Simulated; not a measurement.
# Ta, PBE: a self-consistent calculation at fixed positions

Program: an electronic-structure code (development build), plane waves with its own PAW datasets. The system is an isolated atom, molecule or cluster in a periodic box.

## Input

Lengths are in Å, energies in eV and positions fractional. Keys for the starting density, mixing and convergence are left out.

```yaml
crystal:
  lattice:
    - [10.131863, 0.0, 0.0]
    - [0.0, 10.111899, 0.0]
    - [0.0, 0.0, 9.823059]
  atoms:
    - { symbol: Ta, position: [0.5, 0.5, 0.5], spin: 3.0 }
kpoints:
  mp_grid: { grid: [1, 1, 1], shift: [0.0, 0.0, 0.0] }
magnetization:
  spin_polarized: true
scf:
  occupations: { method: fermi_dirac, width: 0.0108 }
hamiltonian:
  pseudopotentials: { kind: paw }
  xc: pbe
basis:
  ecutwfc: 420
```

## Result

- Free energy: -9924.1255 eV per cell, -9924.1255 eV per atom (its zero depends on the PAW datasets)
- Energy extrapolated to zero smearing: -9924.1255 eV per cell
- Valence electrons: 13
- k-points at the start of the run: 1 (the crystal's symmetry wasn't imposed)
- Spin: collinear
- Total spin moment of the cell: about 3.0 μB

Electrons near each atom are the smooth valence density's integral over a sphere (radii in Å: Ta 1.40). The spheres may overlap, only waves up to 11 Å⁻¹ are summed, and the values aren't ionic charges. The spin moments are the program's own, from other spheres that don't overlap.

| Atom | Electrons | Spin moment, μB |
|---|---|---|
| Ta 1 | 10.73 | 3.00 |

Long-wave Fourier components of the smooth valence density, as its integral over the cell times exp(-iG·r), in electrons:

| h k l | d, Å | Re | Im |
|---|---|---|---|
| 1 0 0 | 10.132 | -12.0 | 0.00 |
| 0 1 0 | 10.112 | -12.0 | 0.00 |
| 0 0 1 | 9.823 | -12.0 | 0.00 |
| 1 1 0 | 7.157 | 11.2 | 0.00 |
| 1 -1 0 | 7.157 | 11.2 | 0.00 |
| 1 0 1 | 7.053 | 11.1 | 0.00 |
| 1 0 -1 | 7.053 | 11.1 | 0.00 |
| 0 1 1 | 7.046 | 11.1 | 0.00 |
| 0 1 -1 | 7.046 | 11.1 | 0.00 |
| 1 1 1 | 5.785 | -10.4 | 0.00 |
| 1 1 -1 | 5.785 | -10.4 | 0.00 |
| 1 -1 1 | 5.785 | -10.4 | 0.00 |
| 1 -1 -1 | 5.785 | -10.4 | 0.00 |
| 2 0 0 | 5.066 | 9.81 | 0.00 |

This state isn't known to be the ground state.
